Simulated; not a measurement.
# Tl2BiSnSe4, BLYP: a self-consistent calculation at fixed positions

Program: an electronic-structure code (development build), plane waves with its own PAW datasets. The cell is a known structure type with other elements put in, then strained and with its atoms displaced. It was generated, and needn't be a real material.

## Input

Lengths are in Å, energies in eV and positions fractional. Keys for the starting density, mixing and convergence are left out.

```yaml
crystal:
  lattice:
    - [-4.166281, 4.167239, 3.566045]
    - [4.161337, -4.166915, 3.559896]
    - [4.167976, 4.168611, -3.565667]
  atoms:
    - { symbol: Tl, position: [0.526143, 0.017602, 0.529693] }
    - { symbol: Tl, position: [0.974764, 0.486379, 0.463536] }
    - { symbol: Bi, position: [0.511526, 0.52177, 0.024784] }
    - { symbol: Sn, position: [0.974292, 0.985706, 0.986981] }
    - { symbol: Se, position: [0.40544, 0.411494, 0.393886] }
    - { symbol: Se, position: [0.576838, 0.929685, 0.955957] }
    - { symbol: Se, position: [0.080504, 0.099709, 0.663977] }
    - { symbol: Se, position: [0.958588, 0.602387, 0.013812] }
kpoints:
  mp_grid: { grid: [4, 4, 3], shift: [0.0, 0.5, 0.5] }
magnetization:
  spin_polarized: false
scf:
  occupations: { method: fermi_dirac }
  lower_state_search: "off"
hamiltonian:
  pseudopotentials: { kind: paw }
  xc: blyp
basis:
  ecutwfc: 420
```

## Result

- Free energy: -63332.8158 eV per cell, -7916.6020 eV per atom (its zero depends on the PAW datasets)
- Energy extrapolated to zero smearing: -63332.7526 eV per cell
- Valence electrons: 119
- k-points at the start of the run: 24
- Spin: not polarised

Electrons near each atom are the smooth valence density's integral over a sphere (radii in Å: Tl 1.40, Bi 1.40, Sn 1.40, Se 1.40). The spheres may overlap, only waves up to 11 Å⁻¹ are summed, and the values aren't ionic charges.

| Atom | Electrons |
|---|---|
| Tl 1 | 11.16 |
| Tl 2 | 11.15 |
| Bi 3 | 12.70 |
| Sn 4 | 12.25 |
| Se 5 | 14.86 |
| Se 6 | 15.02 |
| Se 7 | 14.93 |
| Se 8 | 14.94 |

Long-wave Fourier components of the smooth valence density, as its integral over the cell times exp(-iG·r), in electrons:

| h k l | d, Å | Re | Im |
|---|---|---|---|
| 0 0 1 | 5.893 | 12.2 | 4.67 |
| 1 -1 0 | 5.891 | 13.6 | 3.85 |
| 1 0 -1 | 5.418 | 4.55 | 7.26 |
| 1 0 0 | 5.417 | 1.21 | 1.44 |
| 0 1 -1 | 5.416 | 2.50 | 0.28 |
| 0 1 0 | 5.411 | 0.47 | -0.64 |
| 1 -1 1 | 4.168 | 0.78 | 1.33 |
| 1 -1 -1 | 4.165 | 10.7 | -1.00 |
| 1 1 -1 | 3.563 | -11.3 | 3.37 |
| 0 1 -2 | 3.304 | -4.99 | 26.2 |
| 1 0 -2 | 3.304 | -3.60 | 28.4 |
| 2 -1 0 | 3.303 | -1.41 | -34.7 |
| 2 -1 -1 | 3.303 | -2.52 | -29.6 |
| 1 0 1 | 3.303 | 3.39 | 25.7 |

This state isn't known to be the ground state.
